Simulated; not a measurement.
# P3Ag3Ca3, PBE with spin-orbit coupling: a self-consistent calculation at fixed positions

Program: an electronic-structure code (development build), plane waves with its own PAW datasets. The cell matches entry 7209300 of the Crystallography Open Database, at 0.980 times its volume per atom.

## Input

Lengths are in Å, energies in eV and positions fractional. Keys for the starting density, mixing and convergence are left out.

```yaml
crystal:
  lattice:
    - [6.998406, 0.0, 0.0]
    - [-3.499203, 6.060798, 0.0]
    - [0.0, 0.0, 4.146394]
  atoms:
    - { symbol: P, position: [0.3333, 0.6667, 0.0] }
    - { symbol: P, position: [0.6667, 0.3333, 0.0] }
    - { symbol: Ag, position: [0.2505, 0.0, 0.0] }
    - { symbol: Ag, position: [0.7495, 0.7495, 0.0] }
    - { symbol: Ag, position: [0.0, 0.2505, 0.0] }
    - { symbol: Ca, position: [0.5871, 0.0, 0.5] }
    - { symbol: Ca, position: [0.4129, 0.4129, 0.5] }
    - { symbol: Ca, position: [0.0, 0.5871, 0.5] }
    - { symbol: P, position: [0.0, 0.0, 0.5] }
kpoints:
  mp_grid: { grid: [3, 3, 4], shift: [0.0, 0.0, 0.5] }
magnetization:
  noncollinear: true
  spin_orbit: true
scf:
  occupations: { method: fermi_dirac, width: 0.1006 }
hamiltonian:
  pseudopotentials: { kind: paw_fr }
  xc: pbe
basis:
  ecutwfc: 420
```

## Result

- Free energy: -30503.5032 eV per cell, -3389.2781 eV per atom (its zero depends on the PAW datasets)
- Energy extrapolated to zero smearing: -30503.5028 eV per cell
- Valence electrons: 102
- k-points at the start of the run: 8
- Spin: spinor wavefunctions, with every site's spin moment under 0.01 μB

Electrons near each atom are the smooth valence density's integral over a sphere (radii in Å: P 1.39, Ag 1.40, Ca 1.40). The spheres may overlap, only waves up to 11 Å⁻¹ are summed, and the values aren't ionic charges.

| Atom | Electrons |
|---|---|
| P 1 | 4.54 |
| P 2 | 4.54 |
| Ag 3 | 18.13 |
| Ag 4 | 18.13 |
| Ag 5 | 18.13 |
| Ca 6 | 8.53 |
| Ca 7 | 8.53 |
| Ca 8 | 8.53 |
| P 9 | 4.52 |

Long-wave Fourier components of the smooth valence density, as its integral over the cell times exp(-iG·r), in electrons:

| h k l | d, Å | Re | Im |
|---|---|---|---|
| 0 1 0 | 6.061 | 11.0 | 0.00 |
| 1 0 0 | 6.061 | 11.0 | 0.00 |
| 1 -1 0 | 6.061 | 11.0 | 0.00 |
| 0 0 1 | 4.146 | 27.3 | 0.00 |
| 1 1 0 | 3.499 | -14.6 | -15.7 |
| 1 -2 0 | 3.499 | -14.6 | -15.7 |
| 2 -1 0 | 3.499 | -14.6 | 15.7 |
| 0 1 1 | 3.422 | 13.4 | 0.00 |
| 0 1 -1 | 3.422 | 13.4 | 0.00 |
| 1 0 1 | 3.422 | 13.4 | 0.00 |
| 1 0 -1 | 3.422 | 13.4 | 0.00 |
| 1 -1 1 | 3.422 | 13.4 | 0.00 |
| 1 -1 -1 | 3.422 | 13.4 | 0.00 |
| 0 2 0 | 3.030 | -1.97 | 0.00 |

This state isn't known to be the ground state.
